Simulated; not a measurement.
# NPH4, PBE: a self-consistent calculation at fixed positions

Program: an electronic-structure code (development build), plane waves with its own PAW datasets. The system is an isolated atom, molecule or cluster in a periodic box.

## Input

Lengths are in Å, energies in eV and positions fractional. Keys for the starting density, mixing and convergence are left out.

```yaml
crystal:
  lattice:
    - [13.059103, 0.0, 0.0]
    - [0.0, 12.766554, 0.0]
    - [0.0, 0.0, 12.492769]
  atoms:
    - { symbol: "N", position: [0.434272227, 0.531577939, 0.49055278] }
    - { symbol: P, position: [0.514442956, 0.416827112, 0.478878535] }
    - { symbol: H, position: [0.483923694, 0.592729612, 0.49250774] }
    - { symbol: H, position: [0.398146741, 0.539047179, 0.416195926] }
    - { symbol: H, position: [0.601853259, 0.470792496, 0.452070787] }
    - { symbol: H, position: [0.535424739, 0.407270388, 0.583804074] }
kpoints:
  mp_grid: { grid: [1, 1, 1], shift: [0.0, 0.0, 0.0] }
magnetization:
  spin_polarized: false
scf:
  occupations: { method: fixed }
  lower_state_search: "off"
hamiltonian:
  pseudopotentials: { kind: paw }
  xc: pbe
basis:
  ecutwfc: 420
```

## Result

- Free energy: -1203.4302 eV per cell, -200.5717 eV per atom (its zero depends on the PAW datasets)
- Valence electrons: 14
- k-points at the start of the run: 1
- Spin: not polarised

Electrons near each atom are the smooth valence density's integral over a sphere (radii in Å: N 1.02, P 1.39, H 0.66). The spheres may overlap, only waves up to 11 Å⁻¹ are summed, and the values aren't ionic charges.

| Atom | Electrons |
|---|---|
| N 1 | 5.29 |
| P 2 | 5.31 |
| H 3 | 0.97 |
| H 4 | 0.91 |
| H 5 | 0.79 |
| H 6 | 0.81 |

Long-wave Fourier components of the smooth valence density, as its integral over the cell times exp(-iG·r), in electrons:

| h k l | d, Å | Re | Im |
|---|---|---|---|
| 1 0 0 | 13.059 | -12.7 | -1.49 |
| 0 1 0 | 12.767 | -12.4 | -1.41 |
| 0 0 1 | 12.493 | -13.1 | -1.18 |
| 1 1 0 | 9.129 | 12.2 | 2.87 |
| 1 -1 0 | 9.129 | 10.2 | 0.09 |
| 1 0 1 | 9.027 | 11.7 | 2.47 |
| 1 0 -1 | 9.027 | 12.1 | 0.46 |
| 0 1 1 | 8.929 | 11.7 | 2.30 |
| 0 1 -1 | 8.929 | 11.6 | 0.15 |
| 1 1 1 | 7.371 | -11.3 | -3.62 |
| 1 1 -1 | 7.371 | -11.6 | -1.67 |
| 1 -1 1 | 7.371 | -9.38 | -1.08 |
| 1 -1 -1 | 7.371 | -9.81 | 0.60 |
| 2 0 0 | 6.530 | 9.24 | 2.53 |

This state isn't known to be the ground state.
